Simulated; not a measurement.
# Hg2Ir2, a composed functional: a self-consistent calculation at fixed positions

Program: an electronic-structure code (development build), plane waves with its own PAW datasets. The cell is a known structure type with other elements put in, at an estimated volume. It was generated, and needn't be a real material.

## Input

Lengths are in Å, energies in eV and positions fractional. Keys for the starting density, mixing and convergence are left out.

```yaml
crystal:
  lattice:
    - [3.80168876, 0.0, 0.0]
    - [-1.90084438, 3.29236013, 0.0]
    - [0.0, 0.0, 5.29932352]
  atoms:
    - { symbol: Hg, position: [0.3333, 0.6667, 0.25] }
    - { symbol: Hg, position: [0.6666, 0.3333, 0.75] }
    - { symbol: Ir, position: [0.0, 0.0, 0.0], spin: 1.0 }
    - { symbol: Ir, position: [0.0, 0.0, 0.5], spin: -1.0 }
kpoints:
  mp_grid: { grid: [3, 3, 2], shift: [0, 0, 0] }
magnetization:
  spin_polarized: true
scf:
  occupations: { method: fermi_dirac }
hamiltonian:
  pseudopotentials: { kind: paw }
  xc:
    exchange: pbe
    correlation: pbe
    exx: { coeff: 0.182, omega: 0.232 }
basis:
  ecutwfc: 420
```

## Result

The hybrid ran on the mesh above. Its free energy and density were then corrected to a 6×6×4 mesh, by adding the change that a PBE run showed between the two meshes.

- Free energy: -51499.4278 eV per cell, -12874.8570 eV per atom (its zero depends on the PAW datasets)
- Valence electrons: 74
- k-points at the start of the run: 8
- Spin: collinear
- Total spin moment of the cell: about -0.5 μB

Electrons near each atom are the smooth valence density's integral over a sphere (radii in Å: Hg 1.40, Ir 1.40). The spheres may overlap, only waves up to 11 Å⁻¹ are summed, and the values aren't ionic charges. The spin moments are the program's own, from other spheres that don't overlap.

| Atom | Electrons | Spin moment, μB |
|---|---|---|
| Hg 1 | 19.13 | 0.00 |
| Hg 2 | 19.13 | 0.00 |
| Ir 3 | 16.38 | -0.20 |
| Ir 4 | 16.38 | -0.20 |

Long-wave Fourier components of the smooth valence density, as its integral over the cell times exp(-iG·r), in electrons:

| h k l | d, Å | Re | Im |
|---|---|---|---|
| 0 1 0 | 3.292 | 8.29 | 0.00 |
| 1 0 0 | 3.292 | 8.29 | 0.00 |
| 1 -1 0 | 3.292 | 8.29 | 0.00 |
| 0 1 1 | 2.797 | 20.2 | 0.00 |
| 0 1 -1 | 2.797 | -20.2 | 0.00 |
| 1 0 1 | 2.797 | -20.2 | -0.01 |
| 1 0 -1 | 2.797 | 20.2 | 0.01 |
| 1 -1 1 | 2.797 | 20.2 | 0.01 |
| 1 -1 -1 | 2.797 | -20.2 | -0.01 |
| 0 0 2 | 2.650 | -4.78 | 0.00 |
| 0 1 2 | 2.064 | 20.2 | 0.00 |
| 0 1 -2 | 2.064 | 20.2 | 0.00 |
| 1 0 2 | 2.064 | 20.2 | 0.00 |
| 1 0 -2 | 2.064 | 20.2 | 0.00 |

This state isn't known to be the ground state.
